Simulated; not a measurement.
# SnRhNb, r2SCAN: a self-consistent calculation at fixed positions

Program: an electronic-structure code (development build), plane waves with its own PAW datasets. The cell is a crystal's, with a point defect. It was generated, and needn't be a real material.

## Input

Lengths are in Å, energies in eV and positions fractional. Keys for the starting density, mixing and convergence are left out.

```yaml
crystal:
  lattice:
    - [0.114293, 3.09773, 3.141571]
    - [3.222758, -0.023493, 3.279358]
    - [3.095453, 3.108212, 0.103811]
  atoms:
    - { symbol: Sn, position: [0.183103, 0.32135, 0.267444] }
    - { symbol: Rh, position: [0.021707, 0.960167, 0.986832] }
    - { symbol: Nb, position: [0.455633, 0.507793, 0.548011] }
kpoints:
  mp_grid: { grid: [5, 5, 5], shift: [0.5, 0.5, 0.0] }
magnetization:
  spin_polarized: false
scf:
  occupations: { method: fermi_dirac }
  lower_state_search: "off"
hamiltonian:
  pseudopotentials: { kind: paw }
  xc: r2scan
basis:
  ecutwfc: 500
```

## Result

- Free energy: -17015.7222 eV per cell, -5671.9074 eV per atom (its zero depends on the PAW datasets)
- Energy extrapolated to zero smearing: -17015.6822 eV per cell
- Valence electrons: 44
- k-points at the start of the run: 63
- Spin: not polarised

Electrons near each atom are the smooth valence density's integral over a sphere (radii in Å: Sn 1.40, Rh 1.40, Nb 1.40). The spheres may overlap, only waves up to 11 Å⁻¹ are summed, and the values aren't ionic charges.

| Atom | Electrons |
|---|---|
| Sn 1 | 12.90 |
| Rh 2 | 16.35 |
| Nb 3 | 11.29 |

Long-wave Fourier components of the smooth valence density, as the integral over the cell of the density times exp(-iG·r), in electrons:

| h k l | d, Å | Re | Im |
|---|---|---|---|
| 0 1 0 | 3.717 | -0.30 | -5.11 |
| 1 1 1 | 3.681 | 5.34 | 12.5 |
| 0 0 1 | 3.522 | 3.57 | -5.78 |
| 1 0 0 | 3.506 | 8.18 | -12.2 |
| 1 1 0 | 3.151 | 9.43 | 3.15 |
| 1 0 1 | 3.115 | 9.96 | -3.40 |
| 0 1 1 | 3.095 | 9.77 | 5.72 |
| 1 2 1 | 2.299 | 17.2 | -0.49 |
| 0 1 -1 | 2.227 | 17.7 | 0.43 |
| 2 1 1 | 2.204 | 17.6 | 3.02 |
| 1 -1 0 | 2.199 | 15.1 | 3.04 |
| 1 1 2 | 2.192 | 17.0 | -0.90 |
| 1 0 -1 | 2.128 | 15.4 | 3.50 |
| 1 2 0 | 1.943 | 4.65 | 6.08 |

This state isn't known to be the ground state.
